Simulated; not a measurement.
# HoK3O8V2, PBE: a self-consistent calculation at fixed positions

Program: an electronic-structure code (development build), plane waves with its own PAW datasets. The cell matches entry 4331328 of the Crystallography Open Database, at 1.000 times its volume per atom.

## Input

Lengths are in Å, energies in eV and positions fractional. Keys for the starting density, mixing and convergence are left out.

```yaml
crystal:
  lattice:
    - [5.8495, 0.0, 0.0]
    - [-2.92475, 5.06582, 0.0]
    - [0.0, 0.0, 7.5737]
  atoms:
    - { symbol: Ho, position: [0.0, 0.0, 0.5] }
    - { symbol: K, position: [0.6667, 0.3333, 0.7032] }
    - { symbol: K, position: [0.3333, 0.6667, 0.2968] }
    - { symbol: O, position: [0.6667, 0.3333, 0.0409] }
    - { symbol: O, position: [0.3333, 0.6667, 0.9591] }
    - { symbol: V, position: [0.6667, 0.3333, 0.2531] }
    - { symbol: V, position: [0.3333, 0.6667, 0.7469] }
    - { symbol: K, position: [0.0, 0.0, 0.0] }
    - { symbol: O, position: [0.1732, 0.3463, 0.6717] }
    - { symbol: O, position: [0.6537, 0.8269, 0.6717] }
    - { symbol: O, position: [0.1731, 0.8268, 0.6717] }
    - { symbol: O, position: [0.3463, 0.1732, 0.3283] }
    - { symbol: O, position: [0.8269, 0.6537, 0.3283] }
    - { symbol: O, position: [0.8268, 0.1731, 0.3283] }
kpoints:
  mp_grid: { grid: [4, 4, 3], shift: [0.0, 0.0, 0.5] }
magnetization:
  spin_polarized: false
scf:
  occupations: { method: fermi_dirac, width: 0.0375 }
  lower_state_search: "off"
hamiltonian:
  pseudopotentials: { kind: paw }
  xc: pbe
basis:
  ecutwfc: 420
```

## Result

- Free energy: -26308.8977 eV per cell, -1879.2070 eV per atom (its zero depends on the PAW datasets)
- Energy extrapolated to zero smearing: -26308.7975 eV per cell
- Valence electrons: 122
- k-points at the start of the run: 17
- Spin: not polarised

Electrons near each atom are the smooth valence density's integral over a sphere (radii in Å: Ho 1.40, K 1.40, O 0.95, V 1.40). The spheres may overlap, only waves up to 11 Å⁻¹ are summed, and the values aren't ionic charges.

| Atom | Electrons |
|---|---|
| Ho 1 | 19.24 |
| K 2 | 7.87 |
| K 3 | 7.87 |
| O 4 | 5.76 |
| O 5 | 5.76 |
| V 6 | 15.22 |
| V 7 | 15.22 |
| K 8 | 7.80 |
| O 9 | 5.75 |
| O 10 | 5.75 |
| O 11 | 5.75 |
| O 12 | 5.75 |
| O 13 | 5.75 |
| O 14 | 5.75 |

Long-wave Fourier components of the smooth valence density, as its integral over the cell times exp(-iG·r), in electrons:

| h k l | d, Å | Re | Im |
|---|---|---|---|
| 0 0 1 | 7.574 | -21.5 | 0.00 |
| 0 1 0 | 5.066 | 5.18 | 0.00 |
| 1 0 0 | 5.066 | 5.18 | 0.00 |
| 1 -1 0 | 5.066 | 5.16 | 0.00 |
| 0 1 1 | 4.211 | -32.4 | 0.00 |
| 0 1 -1 | 4.211 | 2.99 | 0.00 |
| 1 0 1 | 4.211 | 2.99 | 0.00 |
| 1 0 -1 | 4.211 | -32.4 | 0.00 |
| 1 -1 1 | 4.211 | -32.4 | 0.00 |
| 1 -1 -1 | 4.211 | 2.98 | 0.00 |
| 0 0 2 | 3.787 | -15.4 | 0.00 |
| 0 1 2 | 3.033 | 24.3 | 0.00 |
| 0 1 -2 | 3.033 | 26.4 | 0.00 |
| 1 0 2 | 3.033 | 26.4 | 0.00 |

This state isn't known to be the ground state.
